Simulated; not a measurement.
# In5CoEr, r2SCAN: a self-consistent calculation at fixed positions

Program: an electronic-structure code (development build), plane waves with its own PAW datasets. The cell is a known structure type with other elements put in, at an estimated volume. It was generated, and needn't be a real material.

## Input

Lengths are in Å, energies in eV and positions fractional. Keys for the starting density, mixing and convergence are left out.

```yaml
crystal:
  lattice:
    - [4.574913, 0.0, 0.0]
    - [0.0, 4.574913, 0.0]
    - [0.0, 0.0, 7.456495]
  atoms:
    - { symbol: In, position: [0.0, 0.5, 0.3051] }
    - { symbol: In, position: [0.5, 0.0, 0.3051] }
    - { symbol: In, position: [0.0, 0.5, 0.6949] }
    - { symbol: In, position: [0.5, 0.0, 0.6949] }
    - { symbol: Co, position: [0.0, 0.0, 0.5] }
    - { symbol: In, position: [0.5, 0.5, 0.0] }
    - { symbol: Er, position: [0.0, 0.0, 0.0] }
kpoints:
  mp_grid: { grid: [4, 4, 3], shift: [0.5, 0.5, 0.0] }
magnetization:
  spin_polarized: false
scf:
  occupations: { method: cold, width: 0.0498 }
hamiltonian:
  pseudopotentials: { kind: paw }
  xc: r2scan
basis:
  ecutwfc: 500
```

## Result

- Free energy: -45289.2254 eV per cell, -6469.8893 eV per atom (its zero depends on the PAW datasets)
- Energy extrapolated to zero smearing: -45289.2224 eV per cell
- Valence electrons: 104
- k-points at the start of the run: 24 (the crystal's symmetry wasn't imposed)
- Spin: not polarised

Electrons near each atom are the smooth valence density's integral over a sphere (radii in Å: In 1.40, Co 1.39, Er 1.40). The spheres may overlap, only waves up to 11 Å⁻¹ are summed, and the values aren't ionic charges.

| Atom | Electrons |
|---|---|
| In 1 | 11.51 |
| In 2 | 11.51 |
| In 3 | 11.51 |
| In 4 | 11.51 |
| Co 5 | 16.64 |
| In 6 | 11.52 |
| Er 7 | 20.04 |

Long-wave Fourier components of the smooth valence density, as its integral over the cell times exp(-iG·r), in electrons:

| h k l | d, Å | Re | Im |
|---|---|---|---|
| 0 0 1 | 7.457 | -0.08 | 0.00 |
| 0 1 0 | 4.575 | 22.8 | 0.00 |
| 1 0 0 | 4.575 | 22.8 | 0.00 |
| 0 1 1 | 3.900 | -6.65 | 0.00 |
| 0 1 -1 | 3.900 | -6.65 | 0.00 |
| 1 0 1 | 3.900 | -6.65 | 0.00 |
| 1 0 -1 | 3.900 | -6.65 | 0.00 |
| 0 0 2 | 3.728 | 11.9 | 0.00 |
| 1 1 0 | 3.235 | 4.07 | 0.00 |
| 1 -1 0 | 3.235 | 4.07 | 0.00 |
| 1 1 1 | 2.968 | 19.4 | 0.00 |
| 1 1 -1 | 2.968 | 19.4 | 0.00 |
| 1 -1 1 | 2.968 | 19.4 | 0.00 |
| 1 -1 -1 | 2.968 | 19.4 | 0.00 |

This state isn't known to be the ground state.
